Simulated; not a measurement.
# F6KYCs2, PBEsol with spin-orbit coupling: a self-consistent calculation at fixed positions

Program: an electronic-structure code (development build), plane waves with its own PAW datasets. The cell is strained, with displaced atoms. It was generated, and needn't be a real material.

## Input

Lengths are in Å, energies in eV and positions fractional. Keys for the starting density, mixing and convergence are left out.

```yaml
crystal:
  lattice:
    - [-0.001783, 4.81622, 4.684343]
    - [4.749981, 0.036422, 4.646138]
    - [4.868355, 4.896389, -0.081952]
  atoms:
    - { symbol: F, position: [0.77181, 0.226859, 0.228814] }
    - { symbol: F, position: [0.227414, 0.773129, 0.220426] }
    - { symbol: F, position: [0.221624, 0.780731, 0.774223] }
    - { symbol: F, position: [0.777046, 0.218963, 0.771222] }
    - { symbol: F, position: [0.217688, 0.226279, 0.774169] }
    - { symbol: F, position: [0.776051, 0.775293, 0.22424] }
    - { symbol: K, position: [0.507097, 0.499506, 0.497559] }
    - { symbol: "Y", position: [0.01056, 0.991937, 0.999772] }
    - { symbol: Cs, position: [0.250326, 0.252043, 0.249379] }
    - { symbol: Cs, position: [0.755733, 0.74685, 0.746166] }
kpoints:
  mp_grid: { grid: [3, 4, 3], shift: [0.5, 0.0, 0.5] }
magnetization:
  noncollinear: true
  spin_orbit: true
scf:
  occupations: { method: fermi_dirac }
hamiltonian:
  pseudopotentials: { kind: paw_fr }
  xc: pbesol
total_charge: 2
basis:
  ecutwfc: 420
```

## Result

- Free energy: -21312.9055 eV per cell, -2131.2906 eV per atom (its zero depends on the PAW datasets)
- Energy extrapolated to zero smearing: -21312.6197 eV per cell
- Valence electrons: 78
- k-points at the start of the run: 19
- Spin: spinor wavefunctions, with every site's spin moment under 0.01 μB

Electrons near each atom are the smooth valence density's integral over a sphere (radii in Å: F 0.96, K 1.40, Y 1.40, Cs 1.40). The spheres may overlap, only waves up to 11 Å⁻¹ are summed, and the values aren't ionic charges.

| Atom | Electrons |
|---|---|
| F 1 | 6.53 |
| F 2 | 6.57 |
| F 3 | 6.57 |
| F 4 | 6.53 |
| F 5 | 6.58 |
| F 6 | 6.57 |
| K 7 | 7.82 |
| Y 8 | 9.14 |
| Cs 9 | 6.61 |
| Cs 10 | 6.61 |

Long-wave Fourier components of the smooth valence density, as its integral over the cell times exp(-iG·r), in electrons:

| h k l | d, Å | Re | Im |
|---|---|---|---|
| 0 0 1 | 5.631 | 6.88 | -0.05 |
| 1 0 0 | 5.509 | 7.66 | -0.19 |
| 1 1 1 | 5.503 | 7.35 | 0.16 |
| 0 1 0 | 5.449 | 7.18 | 0.40 |
| 1 0 1 | 4.837 | 16.7 | -0.33 |
| 0 1 1 | 4.808 | 16.7 | 1.40 |
| 1 1 0 | 4.705 | 16.8 | -0.31 |
| 1 1 2 | 3.451 | 8.86 | -0.21 |
| 1 0 -1 | 3.406 | 8.70 | -1.96 |
| 0 1 -1 | 3.387 | 8.63 | 0.11 |
| 1 -1 0 | 3.370 | 8.60 | -0.91 |
| 2 1 1 | 3.358 | 8.59 | -1.62 |
| 1 2 1 | 3.321 | 8.36 | 1.05 |
| 1 0 2 | 2.941 | -1.95 | -0.37 |

A later search on this cell and these settings reached a state 12 meV per atom lower, so the state above isn't the ground state.
